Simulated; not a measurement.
# SrZn2Sb2, LDA: a self-consistent calculation at fixed positions

Program: an electronic-structure code (development build), plane waves with its own PAW datasets. The cell is a known structure type with other elements put in, at an estimated volume. It was generated, and needn't be a real material.

## Input

Lengths are in Å, energies in eV and positions fractional. Keys for the starting density, mixing and convergence are left out.

```yaml
crystal:
  lattice:
    - [2.246236, 3.890591, 0.0]
    - [-2.246236, 3.890591, 0.0]
    - [0.0, 0.0, 7.46233]
  atoms:
    - { symbol: Sr, position: [0.0, 0.0, 0.0] }
    - { symbol: Zn, position: [0.3333, 0.3334, 0.6308] }
    - { symbol: Zn, position: [0.6667, 0.6666, 0.3692] }
    - { symbol: Sb, position: [0.3333, 0.3334, 0.2508] }
    - { symbol: Sb, position: [0.6667, 0.6666, 0.7492] }
kpoints:
  mp_grid: { grid: [5, 5, 3], shift: [0.0, 0.0, 0.0] }
magnetization:
  spin_polarized: false
scf:
  occupations: { method: cold, width: 0.0246 }
  lower_state_search: "off"
hamiltonian:
  pseudopotentials: { kind: paw }
  xc: lda
basis:
  ecutwfc: 420
```

## Result

- Free energy: -22610.6973 eV per cell, -4522.1395 eV per atom (its zero depends on the PAW datasets)
- Energy extrapolated to zero smearing: -22610.6973 eV per cell
- Valence electrons: 64
- k-points at the start of the run: 24
- Spin: not polarised

Electrons near each atom are the smooth valence density's integral over a sphere (radii in Å: Sr 1.40, Zn 1.40, Sb 1.40). The spheres may overlap, only waves up to 11 Å⁻¹ are summed, and the values aren't ionic charges.

| Atom | Electrons |
|---|---|
| Sr 1 | 8.13 |
| Zn 2 | 11.16 |
| Zn 3 | 11.16 |
| Sb 4 | 13.28 |
| Sb 5 | 13.28 |

Long-wave Fourier components of the smooth valence density, as its integral over the cell times exp(-iG·r), in electrons:

| h k l | d, Å | Re | Im |
|---|---|---|---|
| 0 0 1 | 7.462 | -6.85 | 0.00 |
| 0 1 0 | 3.891 | -14.3 | 0.00 |
| 1 0 0 | 3.891 | -14.3 | 0.00 |
| 1 1 0 | 3.891 | -14.3 | 0.00 |
| 0 0 2 | 3.731 | -16.5 | 0.00 |
| 0 1 1 | 3.450 | 5.79 | 0.00 |
| 0 1 -1 | 3.450 | 17.3 | 0.00 |
| 1 0 1 | 3.450 | 5.78 | 0.00 |
| 1 0 -1 | 3.450 | 17.3 | 0.00 |
| 1 1 1 | 3.450 | 17.3 | 0.00 |
| 1 1 -1 | 3.450 | 5.78 | 0.00 |
| 0 1 2 | 2.693 | -0.82 | 0.00 |
| 0 1 -2 | 2.693 | 26.2 | 0.00 |
| 1 0 2 | 2.693 | -0.84 | 0.00 |

This state isn't known to be the ground state.
